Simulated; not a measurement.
# Ba4As2, PBE: a self-consistent calculation at fixed positions

Program: an electronic-structure code (development build), plane waves with its own PAW datasets. The cell matches entry 9008352 of the Crystallography Open Database, at 0.983 times its volume per atom.

## Input

Lengths are in Å, energies in eV and positions fractional. Keys for the starting density, mixing and convergence are left out.

```yaml
crystal:
  lattice:
    - [0.0, 5.100737, 0.0]
    - [5.100737, 0.0, 0.0]
    - [2.550369, 2.550369, -8.630487]
  atoms:
    - { symbol: Ba, position: [0.5, 0.0, 0.0] }
    - { symbol: Ba, position: [0.0, 0.5, 0.0] }
    - { symbol: Ba, position: [0.325, 0.325, 0.35] }
    - { symbol: Ba, position: [0.675, 0.675, 0.65] }
    - { symbol: As, position: [0.136, 0.136, 0.728] }
    - { symbol: As, position: [0.864, 0.864, 0.272] }
kpoints:
  mp_grid: { grid: [4, 4, 2], shift: [0.0, 0.0, 0.5] }
magnetization:
  spin_polarized: false
scf:
  occupations: { method: fermi_dirac }
  lower_state_search: "off"
hamiltonian:
  pseudopotentials: { kind: paw }
  xc: pbe
basis:
  ecutwfc: 420
```

## Result

- Free energy: -33515.4494 eV per cell, -5585.9082 eV per atom (its zero depends on the PAW datasets)
- Energy extrapolated to zero smearing: -33515.3867 eV per cell
- Valence electrons: 70
- k-points at the start of the run: 10
- Spin: not polarised

Electrons near each atom are the smooth valence density's integral over a sphere (radii in Å: Ba 1.40, As 1.40). The spheres may overlap, only waves up to 11 Å⁻¹ are summed, and the values aren't ionic charges.

| Atom | Electrons |
|---|---|
| Ba 1 | 7.44 |
| Ba 2 | 7.44 |
| Ba 3 | 7.36 |
| Ba 4 | 7.36 |
| As 5 | 13.97 |
| As 6 | 13.97 |

Long-wave Fourier components of the smooth valence density, as its integral over the cell times exp(-iG·r), in electrons:

| h k l | d, Å | Re | Im |
|---|---|---|---|
| 0 0 1 | 8.630 | 3.19 | 0.00 |
| 0 1 0 | 4.892 | 11.2 | 0.00 |
| 0 1 1 | 4.892 | 11.2 | 0.00 |
| 1 0 0 | 4.892 | 11.2 | 0.00 |
| 1 0 1 | 4.892 | 11.2 | 0.00 |
| 0 0 2 | 4.315 | -15.9 | 0.00 |
| 0 1 2 | 3.817 | -10.0 | 0.00 |
| 0 1 -1 | 3.817 | -10.0 | 0.00 |
| 1 0 2 | 3.817 | -10.0 | 0.00 |
| 1 0 -1 | 3.817 | -10.0 | 0.00 |
| 1 1 1 | 3.607 | 22.8 | 0.00 |
| 1 -1 0 | 3.607 | 22.8 | 0.00 |
| 1 1 0 | 3.328 | -15.8 | 0.00 |
| 1 1 2 | 3.328 | -15.8 | 0.00 |

This state isn't known to be the ground state.
